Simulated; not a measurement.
# La2Se4V2O2, a composed functional: a self-consistent calculation at fixed positions

Program: an electronic-structure code (development build), plane waves with its own PAW datasets. The cell is strained, with displaced atoms. It was generated, and needn't be a real material.

## Input

Lengths are in Å, energies in eV and positions fractional. Keys for the starting density, mixing and convergence are left out.

```yaml
crystal:
  lattice:
    - [-0.010423, 3.842633, 0.008523]
    - [5.750046, -1.937025, 0.071669]
    - [-0.081694, -0.018581, -8.490153]
  atoms:
    - { symbol: La, position: [0.219284, 0.459769, 0.796943] }
    - { symbol: La, position: [0.778584, 0.539347, 0.196594] }
    - { symbol: Se, position: [0.950207, 0.90131, 0.805594] }
    - { symbol: Se, position: [0.032276, 0.10035, 0.193384] }
    - { symbol: Se, position: [0.637675, 0.282532, 0.527888] }
    - { symbol: Se, position: [0.346271, 0.719701, 0.461857] }
    - { symbol: V, position: [0.489395, 0.996389, 0.998614] }
    - { symbol: V, position: [0.995585, 0.999507, 0.504907] }
    - { symbol: O, position: [0.673951, 0.323773, 0.940781] }
    - { symbol: O, position: [0.326547, 0.67437, 0.056253] }
kpoints:
  mp_grid: { grid: [3, 2, 1], shift: [0, 0, 0] }
magnetization:
  spin_polarized: false
scf:
  occupations: { method: fermi_dirac }
hamiltonian:
  pseudopotentials: { kind: paw }
  xc:
    exchange: pbe
    correlation: pbe
    exx: { coeff: 0.236, omega: 0.172 }
basis:
  ecutwfc: 420
```

## Result

The hybrid ran on the mesh above. Its free energy and density were then corrected to a 5×3×2 mesh, by adding the change that a PBE run showed between the two meshes.

- Free energy: -41361.3539 eV per cell, -4136.1354 eV per atom (its zero depends on the PAW datasets)
- Valence electrons: 124
- k-points at the start of the run: 4
- Spin: not polarised

Electrons near each atom are the smooth valence density's integral over a sphere (radii in Å: La 1.40, Se 1.40, V 1.40, O 0.95). The spheres may overlap, only waves up to 11 Å⁻¹ are summed, and the values aren't ionic charges.

| Atom | Electrons |
|---|---|
| La 1 | 8.17 |
| La 2 | 8.18 |
| Se 3 | 15.24 |
| Se 4 | 15.21 |
| Se 5 | 15.22 |
| Se 6 | 15.22 |
| V 7 | 12.49 |
| V 8 | 12.07 |
| O 9 | 5.75 |
| O 10 | 5.76 |

Long-wave Fourier components of the smooth valence density, as its integral over the cell times exp(-iG·r), in electrons:

| h k l | d, Å | Re | Im |
|---|---|---|---|
| 0 0 1 | 8.488 | -2.51 | -0.23 |
| 0 1 0 | 5.744 | 19.5 | 0.12 |
| 0 1 -1 | 4.808 | 6.73 | -0.23 |
| 0 1 1 | 4.707 | 1.38 | 0.85 |
| 0 0 2 | 4.244 | 21.8 | 0.69 |
| 1 -1 0 | 3.650 | 1.58 | 0.31 |
| 1 0 0 | 3.638 | 6.12 | 0.21 |
| 0 1 -2 | 3.451 | 14.9 | 0.21 |
| 0 1 2 | 3.377 | -7.96 | -0.52 |
| 1 0 -1 | 3.358 | 4.02 | 0.12 |
| 1 -1 1 | 3.357 | 5.00 | 2.04 |
| 1 -1 -1 | 3.350 | -5.53 | -0.56 |
| 1 0 1 | 3.330 | -3.26 | 0.53 |
| 0 2 0 | 2.872 | 4.38 | 0.60 |

This state isn't known to be the ground state.
